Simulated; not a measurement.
# Rb2Ru6S4, PBE with spin-orbit coupling: a self-consistent calculation at fixed positions

Program: an electronic-structure code (development build), plane waves with its own PAW datasets. The cell is a known structure type with other elements put in, then strained and with its atoms displaced. It was generated, and needn't be a real material.

## Input

Lengths are in Å, energies in eV and positions fractional. Keys for the starting density, mixing and convergence are left out.

```yaml
crystal:
  lattice:
    - [0.040707, 3.941181, -0.043646]
    - [7.437895, -1.894087, 0.094363]
    - [3.11059, 0.11843, -7.79783]
  atoms:
    - { symbol: Rb, position: [0.131815, 0.271461, 0.958269] }
    - { symbol: Rb, position: [0.872716, 0.729527, 0.042132] }
    - { symbol: Ru, position: [0.594118, 0.191085, 0.36282] }
    - { symbol: Ru, position: [0.403337, 0.806326, 0.640905] }
    - { symbol: Ru, position: [0.699244, 0.378446, 0.572912] }
    - { symbol: Ru, position: [0.309981, 0.619468, 0.431518] }
    - { symbol: Ru, position: [0.070277, 0.124314, 0.597962] }
    - { symbol: Ru, position: [0.944385, 0.88051, 0.404685] }
    - { symbol: S, position: [0.474364, 0.951766, 0.247353] }
    - { symbol: S, position: [0.504231, 0.044213, 0.757283] }
    - { symbol: S, position: [0.196509, 0.379252, 0.330494] }
    - { symbol: S, position: [0.807376, 0.61504, 0.673075] }
kpoints:
  mp_grid: { grid: [5, 3, 3], shift: [0.5, 0.5, 0.5] }
magnetization:
  noncollinear: true
  spin_orbit: true
scf:
  occupations: { method: fermi_dirac }
hamiltonian:
  pseudopotentials: { kind: paw_fr }
  xc: pbe
basis:
  ecutwfc: 420
```

## Result

- Free energy: -45427.3411 eV per cell, -3785.6118 eV per atom (its zero depends on the PAW datasets)
- Energy extrapolated to zero smearing: -45427.1446 eV per cell
- Valence electrons: 138
- k-points at the start of the run: 23
- Spin: spinor wavefunctions, with every site's spin moment under 0.01 μB

Electrons near each atom are the smooth valence density's integral over a sphere (radii in Å: Rb 1.40, Ru 1.40, S 1.32). The spheres may overlap, only waves up to 11 Å⁻¹ are summed, and the values aren't ionic charges.

| Atom | Electrons |
|---|---|
| Rb 1 | 7.49 |
| Rb 2 | 7.49 |
| Ru 3 | 15.36 |
| Ru 4 | 15.34 |
| Ru 5 | 15.43 |
| Ru 6 | 15.40 |
| Ru 7 | 15.43 |
| Ru 8 | 15.40 |
| S 9 | 5.72 |
| S 10 | 5.72 |
| S 11 | 5.73 |
| S 12 | 5.72 |

Long-wave Fourier components of the smooth valence density, as its integral over the cell times exp(-iG·r), in electrons:

| h k l | d, Å | Re | Im |
|---|---|---|---|
| 0 0 1 | 7.826 | -59.5 | 0.83 |
| 0 1 0 | 6.954 | 10.3 | -0.38 |
| 0 1 1 | 6.491 | -2.62 | -0.01 |
| 0 1 -1 | 4.460 | -2.37 | 0.78 |
| 0 1 2 | 4.102 | -8.12 | 0.56 |
| 0 0 2 | 3.913 | 16.7 | -0.17 |
| 1 0 0 | 3.802 | -2.99 | -1.54 |
| 1 -1 0 | 3.780 | -4.13 | -0.90 |
| 0 2 1 | 3.714 | -0.20 | -0.20 |
| 1 0 1 | 3.594 | 8.58 | 0.64 |
| 1 -1 -1 | 3.511 | 8.28 | 0.49 |
| 0 2 0 | 3.477 | -17.8 | -0.05 |
| 1 -1 1 | 3.306 | 5.68 | -0.17 |
| 1 0 -1 | 3.269 | 5.05 | 0.56 |

This state isn't known to be the ground state.
